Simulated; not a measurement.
# BCl2, PBE: a self-consistent calculation at fixed positions

Program: an electronic-structure code (development build), plane waves with its own PAW datasets. The system is an isolated atom, molecule or cluster in a periodic box.

## Input

Lengths are in Å, energies in eV and positions fractional. Keys for the starting density, mixing and convergence are left out.

```yaml
crystal:
  lattice:
    - [10.82815, 0.0, 0.0]
    - [0.0, 10.82815, 0.0]
    - [0.0, 0.0, 10.82815]
  atoms:
    - { symbol: B, position: [0.5, 0.5, 0.5] }
    - { symbol: Cl, position: [0.628754057, 0.5, 0.589320619] }
    - { symbol: Cl, position: [0.371245943, 0.5, 0.589320619] }
kpoints:
  mp_grid: { grid: [1, 1, 1], shift: [0.0, 0.0, 0.0] }
magnetization:
  spin_polarized: true
scf:
  occupations: { method: gaussian, width: 0.0111 }
hamiltonian:
  pseudopotentials: { kind: paw }
  xc: pbe
basis:
  ecutwfc: 420
```

## Result

- Free energy: -2314.8278 eV per cell, -771.6093 eV per atom (its zero depends on the PAW datasets)
- Energy extrapolated to zero smearing: -2314.8278 eV per cell
- Valence electrons: 17
- k-points at the start of the run: 1
- Spin: collinear
- Total spin moment of the cell: about 1.0 μB

Electrons near each atom are the smooth valence density's integral over a sphere (radii in Å: B 1.15, Cl 1.28). The spheres may overlap, only waves up to 11 Å⁻¹ are summed, and the values aren't ionic charges. The spin moments are the program's own, from other spheres that don't overlap.

| Atom | Electrons | Spin moment, μB |
|---|---|---|
| B 1 | 3.19 | 0.27 |
| Cl 2 | 6.38 | 0.04 |
| Cl 3 | 6.38 | 0.04 |

Long-wave Fourier components of the smooth valence density, as its integral over the cell times exp(-iG·r), in electrons:

| h k l | d, Å | Re | Im |
|---|---|---|---|
| 0 0 1 | 10.828 | -14.0 | 7.02 |
| 0 1 0 | 10.828 | -16.0 | 0.00 |
| 1 0 0 | 10.828 | -11.9 | 0.00 |
| 0 1 1 | 7.657 | 13.2 | -6.63 |
| 0 1 -1 | 7.657 | 13.2 | 6.63 |
| 1 0 1 | 7.657 | 9.87 | -4.61 |
| 1 0 -1 | 7.657 | 9.87 | 4.61 |
| 1 1 0 | 7.657 | 11.2 | 0.00 |
| 1 -1 0 | 7.657 | 11.2 | 0.00 |
| 1 1 1 | 6.252 | -9.32 | 4.36 |
| 1 1 -1 | 6.252 | -9.32 | -4.36 |
| 1 -1 1 | 6.252 | -9.32 | 4.36 |
| 1 -1 -1 | 6.252 | -9.32 | -4.36 |
| 0 0 2 | 5.414 | 7.10 | -10.1 |

This state isn't known to be the ground state.
